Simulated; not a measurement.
# Ca4O6Cu2, r2SCAN: a self-consistent calculation at fixed positions

Program: an electronic-structure code (development build), plane waves with its own PAW datasets. The cell matches entry 1525978 of the Crystallography Open Database, at 1.043 times its volume per atom.

## Input

Lengths are in Å, energies in eV and positions fractional. Keys for the starting density, mixing and convergence are left out.

```yaml
crystal:
  lattice:
    - [-6.20160949, 1.90814853, 1.64902977]
    - [12.40321898, -3.81629706, 3.29805954]
    - [6.20160949, 1.90814853, -1.64902977]
  atoms:
    - { symbol: Ca, position: [0.5, 0.0805, 0.661] }
    - { symbol: Ca, position: [0.5, 0.5805, 0.661] }
    - { symbol: Ca, position: [0.5, 0.4195, 0.339] }
    - { symbol: Ca, position: [0.5, 0.9195, 0.339] }
    - { symbol: O, position: [0.0, 0.0, 0.0] }
    - { symbol: O, position: [0.0, 0.5, 0.0] }
    - { symbol: Cu, position: [0.5, 0.0, 0.5] }
    - { symbol: Cu, position: [0.5, 0.5, 0.5] }
    - { symbol: O, position: [0.5, 0.1695, 0.839] }
    - { symbol: O, position: [0.5, 0.6695, 0.839] }
    - { symbol: O, position: [0.5, 0.3305, 0.161] }
    - { symbol: O, position: [0.5, 0.8305, 0.161] }
kpoints:
  mp_grid: { grid: [7, 3, 5], shift: [0.0, 0.0, 0.5] }
magnetization:
  spin_polarized: true
scf:
  occupations: { method: fermi_dirac, width: 0.0987 }
hamiltonian:
  pseudopotentials: { kind: paw }
  xc: r2scan
total_charge: 2
basis:
  ecutwfc: 500
```

## Result

- Free energy: -23973.5869 eV per cell, -1997.7989 eV per atom (its zero depends on the PAW datasets)
- Energy extrapolated to zero smearing: -23973.5582 eV per cell
- Valence electrons: 112
- k-points at the start of the run: 53
- Spin: collinear
- Total spin moment of the cell: about 4.0 μB

Electrons near each atom are the smooth valence density's integral over a sphere (radii in Å: Ca 1.40, O 0.95, Cu 1.40). The spheres may overlap, only waves up to 11 Å⁻¹ are summed, and the values aren't ionic charges. The spin moments are the program's own, from other spheres that don't overlap.

| Atom | Electrons | Spin moment, μB |
|---|---|---|
| Ca 1 | 8.94 | 0.00 |
| Ca 2 | 8.94 | 0.00 |
| Ca 3 | 8.94 | 0.00 |
| Ca 4 | 8.94 | 0.00 |
| O 5 | 5.41 | 0.83 |
| O 6 | 5.41 | 0.83 |
| Cu 7 | 19.42 | 0.11 |
| Cu 8 | 19.42 | 0.11 |
| O 9 | 5.49 | 0.53 |
| O 10 | 5.49 | 0.53 |
| O 11 | 5.49 | 0.53 |
| O 12 | 5.49 | 0.53 |

Long-wave Fourier components of the smooth valence density, as its integral over the cell times exp(-iG·r), in electrons:

| h k l | d, Å | Re | Im |
|---|---|---|---|
| 1 -2 -1 | 6.202 | 21.8 | 0.00 |
| 0 0 1 | 3.647 | -24.5 | 0.00 |
| 1 -2 0 | 3.647 | -24.5 | 0.00 |
| 0 2 0 | 3.187 | 41.6 | 0.00 |
| 1 0 -1 | 3.187 | 41.6 | 0.00 |
| 2 -4 -2 | 3.101 | 12.6 | 0.00 |
| 1 -2 -2 | 2.804 | -15.8 | 0.00 |
| 2 -4 -1 | 2.804 | -15.8 | 0.00 |
| 1 -4 -1 | 2.578 | 31.1 | 0.00 |
| 2 -2 -2 | 2.578 | 31.1 | 0.00 |
| 1 0 0 | 2.495 | -53.7 | 0.00 |
| 0 2 -1 | 2.495 | -53.7 | 0.00 |
| 0 2 1 | 2.315 | -4.60 | 0.00 |
| 1 -4 0 | 2.315 | -4.60 | 0.00 |

This state isn't known to be the ground state.
